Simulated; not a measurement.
# H12B4, PBE: a self-consistent calculation at fixed positions

Program: an electronic-structure code (development build), plane waves with its own PAW datasets. The cell is disordered. It was generated, and needn't be a real material.

## Input

Lengths are in Å, energies in eV and positions fractional. Keys for the starting density, mixing and convergence are left out.

```yaml
crystal:
  lattice:
    - [5.651123, 0.247785, 0.897272]
    - [-0.247198, 5.207581, 0.383526]
    - [-0.305039, -0.045859, 5.984146]
  atoms:
    - { symbol: H, position: [0.800563, 0.845749, 0.937872] }
    - { symbol: H, position: [0.939499, 0.067179, 0.122237] }
    - { symbol: H, position: [0.306301, 0.232168, 0.707854] }
    - { symbol: H, position: [0.458348, 0.707053, 0.514027] }
    - { symbol: H, position: [0.61434, 0.100163, 0.084537] }
    - { symbol: H, position: [0.074659, 0.345157, 0.931668] }
    - { symbol: H, position: [0.82059, 0.399362, 0.154951] }
    - { symbol: H, position: [0.95474, 0.713443, 0.202671] }
    - { symbol: H, position: [0.697688, 0.054505, 0.381002] }
    - { symbol: H, position: [0.990498, 0.265881, 0.645163] }
    - { symbol: H, position: [0.61233, 0.403106, 0.419198] }
    - { symbol: H, position: [0.636804, 0.915815, 0.681314] }
    - { symbol: B, position: [0.258207, 0.223406, 0.31094] }
    - { symbol: B, position: [0.638606, 0.46198, 0.810418] }
    - { symbol: B, position: [0.301788, 0.852191, 0.963551] }
    - { symbol: B, position: [0.03599, 0.769057, 0.582325] }
kpoints:
  mp_grid: { grid: [3, 4, 3], shift: [0.0, 0.5, 0.0] }
magnetization:
  spin_polarized: false
scf:
  occupations: { method: fermi_dirac }
  lower_state_search: "off"
hamiltonian:
  pseudopotentials: { kind: paw }
  xc: pbe
basis:
  ecutwfc: 420
```

## Result

- Free energy: -778.7677 eV per cell, -48.6730 eV per atom (its zero depends on the PAW datasets)
- Energy extrapolated to zero smearing: -778.6862 eV per cell
- Valence electrons: 24
- k-points at the start of the run: 18
- Spin: not polarised

Electrons near each atom are the smooth valence density's integral over a sphere (radii in Å: H 0.66, B 1.15). The spheres may overlap, only waves up to 11 Å⁻¹ are summed, and the values aren't ionic charges.

| Atom | Electrons |
|---|---|
| H 1 | 0.43 |
| H 2 | 0.42 |
| H 3 | 0.44 |
| H 4 | 0.43 |
| H 5 | 0.44 |
| H 6 | 0.42 |
| H 7 | 0.43 |
| H 8 | 0.44 |
| H 9 | 0.42 |
| H 10 | 0.44 |
| H 11 | 0.43 |
| H 12 | 0.42 |
| B 13 | 1.83 |
| B 14 | 1.84 |
| B 15 | 1.84 |
| B 16 | 1.83 |

Long-wave Fourier components of the smooth valence density, as its integral over the cell times exp(-iG·r), in electrons:

| h k l | d, Å | Re | Im |
|---|---|---|---|
| 0 0 1 | 5.945 | 0.55 | 1.16 |
| 1 0 0 | 5.695 | 0.49 | 0.21 |
| 0 1 0 | 5.215 | 0.97 | -0.48 |
| 1 0 1 | 4.348 | -0.46 | -0.32 |
| 0 1 1 | 4.059 | -1.15 | -1.15 |
| 1 0 -1 | 3.911 | 0.33 | 1.17 |
| 1 1 0 | 3.848 | 0.14 | -0.42 |
| 1 -1 0 | 3.845 | 0.52 | -1.84 |
| 0 1 -1 | 3.795 | 2.41 | 1.14 |
| 1 1 1 | 3.425 | 1.36 | -0.83 |
| 1 -1 1 | 3.260 | -1.39 | 0.33 |
| 1 -1 -1 | 3.197 | -1.07 | -0.15 |
| 1 1 -1 | 3.065 | -0.92 | -1.63 |
| 0 0 2 | 2.972 | 0.27 | -0.37 |

This state isn't known to be the ground state.
